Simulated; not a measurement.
# Ba3SiIn2, a composed functional: a self-consistent calculation at fixed positions

Program: an electronic-structure code (development build), plane waves with its own PAW datasets. The cell is a crystal's, with a point defect. It was generated, and needn't be a real material.

## Input

Lengths are in Å, energies in eV and positions fractional. Keys for the starting density, mixing and convergence are left out.

```yaml
crystal:
  lattice:
    - [0.014999, -0.18204, 5.443083]
    - [4.58216, 0.067801, 0.01241]
    - [2.44139, 10.66397, -3.065909]
  atoms:
    - { symbol: Ba, position: [0.964219, 0.500803, 0.001294] }
    - { symbol: Si, position: [0.329934, 0.604469, 0.745703] }
    - { symbol: In, position: [0.433106, 0.010352, 0.880177] }
    - { symbol: In, position: [0.548699, 0.917223, 0.124079] }
    - { symbol: Ba, position: [0.152655, 0.820026, 0.377527] }
    - { symbol: Ba, position: [0.807045, 0.18426, 0.634807] }
kpoints:
  mp_grid: { grid: [4, 4, 2], shift: [0.5, 0.5, 0.5] }
magnetization:
  spin_polarized: false
scf:
  occupations: { method: fermi_dirac, width: 0.0709 }
  lower_state_search: "off"
hamiltonian:
  pseudopotentials: { kind: paw }
  xc: { exchange: r2scan, correlation: pbe }
basis:
  ecutwfc: 500
```

## Result

- Free energy: -29755.0251 eV per cell, -4959.1708 eV per atom (its zero depends on the PAW datasets)
- Energy extrapolated to zero smearing: -29754.9853 eV per cell
- Valence electrons: 60
- k-points at the start of the run: 16
- Spin: not polarised

Electrons near each atom are the smooth valence density's integral over a sphere (radii in Å: Ba 1.40, Si 1.40, In 1.40). The spheres may overlap, only waves up to 11 Å⁻¹ are summed, and the values aren't ionic charges.

| Atom | Electrons |
|---|---|
| Ba 1 | 7.34 |
| Si 2 | 3.05 |
| In 3 | 11.59 |
| In 4 | 11.46 |
| Ba 5 | 7.32 |
| Ba 6 | 7.32 |

Long-wave Fourier components of the smooth valence density, as its integral over the cell times exp(-iG·r), in electrons:

| h k l | d, Å | Re | Im |
|---|---|---|---|
| 0 0 1 | 10.518 | 14.4 | 3.82 |
| 1 0 -1 | 5.348 | -11.5 | 2.26 |
| 0 0 2 | 5.259 | 3.80 | -0.38 |
| 1 0 0 | 5.178 | -8.74 | -1.31 |
| 0 1 1 | 4.504 | 14.5 | 1.65 |
| 0 1 0 | 4.448 | 15.6 | 5.76 |
| 1 0 -2 | 4.441 | -10.8 | 0.43 |
| 1 0 1 | 4.163 | -11.1 | -0.81 |
| 0 1 2 | 3.889 | -6.43 | 0.93 |
| 0 1 -1 | 3.783 | -3.83 | 3.42 |
| 1 1 0 | 3.514 | -10.5 | -4.08 |
| 0 0 3 | 3.506 | -0.05 | -1.76 |
| 1 -1 -1 | 3.490 | -10.8 | 3.43 |
| 1 0 -3 | 3.440 | 19.1 | 2.92 |

This state isn't known to be the ground state.
